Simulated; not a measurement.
# Ge2Ag2BaNb2P2Se2, PBE: a self-consistent calculation at fixed positions

Program: an electronic-structure code (development build), plane waves with its own PAW datasets. The cell is a stack of two films. It was generated, and needn't be a real material.

## Input

Lengths are in Å, energies in eV and positions fractional. Keys for the starting density, mixing and convergence are left out.

```yaml
crystal:
  lattice:
    - [6.863314, -0.069994, -0.20249]
    - [1.379673, -3.692445, -0.084562]
    - [-0.291647, 0.111631, 9.48395]
  atoms:
    - { symbol: Ge, position: [0.986797, 0.070484, 0.428176] }
    - { symbol: Ge, position: [0.279907, 0.512622, 0.038826] }
    - { symbol: Ag, position: [0.016958, 0.065638, 0.121276] }
    - { symbol: Ag, position: [0.180333, 0.50329, 0.354657] }
    - { symbol: Ba, position: [0.625409, 0.80519, 0.250211] }
    - { symbol: Nb, position: [0.126426, 0.018762, 0.760998] }
    - { symbol: Nb, position: [0.728279, 0.230817, 0.642291] }
    - { symbol: P, position: [0.998359, 0.573812, 0.613782] }
    - { symbol: P, position: [0.811625, 0.675579, 0.829681] }
    - { symbol: Se, position: [0.441759, 0.799708, 0.600474] }
    - { symbol: Se, position: [0.430394, 0.364895, 0.852993] }
kpoints:
  mp_grid: { grid: [3, 5, 2], shift: [0.0, 0.0, 0.5] }
magnetization:
  spin_polarized: false
scf:
  occupations: { method: fermi_dirac }
  lower_state_search: "off"
hamiltonian:
  pseudopotentials: { kind: paw }
  xc: pbe
basis:
  ecutwfc: 420
```

## Result

- Free energy: -51274.2519 eV per cell, -4661.2956 eV per atom (its zero depends on the PAW datasets)
- Energy extrapolated to zero smearing: -51274.1534 eV per cell
- Valence electrons: 144
- k-points at the start of the run: 15
- Spin: not polarised

Electrons near each atom are the smooth valence density's integral over a sphere (radii in Å: Ge 1.40, Ag 1.40, Ba 1.40, Nb 1.40, P 1.39, Se 1.40). The spheres may overlap, only waves up to 11 Å⁻¹ are summed, and the values aren't ionic charges.

| Atom | Electrons |
|---|---|
| Ge 1 | 13.16 |
| Ge 2 | 13.28 |
| Ag 3 | 18.05 |
| Ag 4 | 18.21 |
| Ba 5 | 7.35 |
| Nb 6 | 11.38 |
| Nb 7 | 11.51 |
| P 8 | 4.88 |
| P 9 | 4.42 |
| Se 10 | 15.19 |
| Se 11 | 15.38 |

Long-wave Fourier components of the smooth valence density, as its integral over the cell times exp(-iG·r), in electrons:

| h k l | d, Å | Re | Im |
|---|---|---|---|
| 0 0 1 | 9.469 | -8.13 | 4.89 |
| 1 0 0 | 6.399 | 14.5 | -27.9 |
| 1 0 -1 | 5.424 | 3.41 | 15.4 |
| 1 0 1 | 5.188 | -9.92 | -34.3 |
| 0 0 2 | 4.735 | -4.35 | -5.39 |
| 1 0 -2 | 3.897 | -12.2 | -7.56 |
| 1 1 0 | 3.837 | 28.0 | 6.57 |
| 1 0 2 | 3.722 | 14.1 | -4.70 |
| 0 1 0 | 3.678 | 0.82 | -8.11 |
| 1 1 -1 | 3.624 | -2.91 | 8.82 |
| 1 1 1 | 3.493 | 9.97 | 19.8 |
| 0 1 -1 | 3.455 | -11.2 | -10.0 |
| 0 1 1 | 3.402 | -4.07 | -7.56 |
| 2 0 0 | 3.200 | 14.2 | -2.62 |

This state isn't known to be the ground state.
